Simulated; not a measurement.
# V2Rb2Na6, PBE: a self-consistent calculation at fixed positions

Program: an electronic-structure code (development build), plane waves with its own PAW datasets. The cell is a known structure type with other elements put in, at an estimated volume. It was generated, and needn't be a real material.

## Input

Lengths are in Å, energies in eV and positions fractional. Keys for the starting density, mixing and convergence are left out.

```yaml
crystal:
  lattice:
    - [6.812999, 0.0, 0.0]
    - [-3.4065, 5.900234, 0.0]
    - [0.0, 0.0, 5.775599]
  atoms:
    - { symbol: V, position: [0.0, 0.0, 0.0] }
    - { symbol: V, position: [0.0, 0.0, 0.5] }
    - { symbol: Rb, position: [0.3333, 0.6667, 0.75] }
    - { symbol: Rb, position: [0.6666, 0.3333, 0.25] }
    - { symbol: Na, position: [0.1666, 0.3332, 0.25] }
    - { symbol: Na, position: [0.8334, 0.1666, 0.75] }
    - { symbol: Na, position: [0.6668, 0.8334, 0.25] }
    - { symbol: Na, position: [0.8334, 0.6668, 0.75] }
    - { symbol: Na, position: [0.1666, 0.8334, 0.25] }
    - { symbol: Na, position: [0.3332, 0.1666, 0.75] }
kpoints:
  mp_grid: { grid: [3, 3, 3], shift: [0.0, 0.0, 0.5] }
magnetization:
  spin_polarized: false
scf:
  occupations: { method: methfessel_paxton, width: 0.0207 }
  lower_state_search: "off"
hamiltonian:
  pseudopotentials: { kind: paw }
  xc: pbe
basis:
  ecutwfc: 420
```

## Result

- Free energy: -21263.0891 eV per cell, -2126.3089 eV per atom (its zero depends on the PAW datasets)
- Energy extrapolated to zero smearing: -21263.0884 eV per cell
- Valence electrons: 98
- k-points at the start of the run: 8
- Spin: not polarised

Electrons near each atom are the smooth valence density's integral over a sphere (radii in Å: V 1.40, Rb 1.40, Na 1.40). The spheres may overlap, only waves up to 11 Å⁻¹ are summed, and the values aren't ionic charges.

| Atom | Electrons |
|---|---|
| V 1 | 12.14 |
| V 2 | 12.14 |
| Rb 3 | 7.52 |
| Rb 4 | 7.52 |
| Na 5 | 8.64 |
| Na 6 | 8.64 |
| Na 7 | 8.64 |
| Na 8 | 8.64 |
| Na 9 | 8.64 |
| Na 10 | 8.64 |

Long-wave Fourier components of the smooth valence density, as its integral over the cell times exp(-iG·r), in electrons:

| h k l | d, Å | Re | Im |
|---|---|---|---|
| 0 1 0 | 5.900 | 24.2 | 0.00 |
| 1 0 0 | 5.900 | 24.2 | 0.00 |
| 1 -1 0 | 5.900 | 24.2 | 0.00 |
| 0 1 1 | 4.127 | 2.88 | 0.00 |
| 0 1 -1 | 4.127 | -2.88 | 0.00 |
| 1 0 1 | 4.127 | -2.88 | 0.00 |
| 1 0 -1 | 4.127 | 2.88 | 0.00 |
| 1 -1 1 | 4.127 | 2.88 | 0.00 |
| 1 -1 -1 | 4.127 | -2.88 | 0.00 |
| 1 1 0 | 3.406 | 13.7 | 0.00 |
| 1 -2 0 | 3.406 | 13.7 | 0.00 |
| 2 -1 0 | 3.406 | 13.7 | 0.01 |
| 0 2 0 | 2.950 | -7.48 | 0.00 |
| 2 0 0 | 2.950 | -7.47 | 0.00 |

This state isn't known to be the ground state.
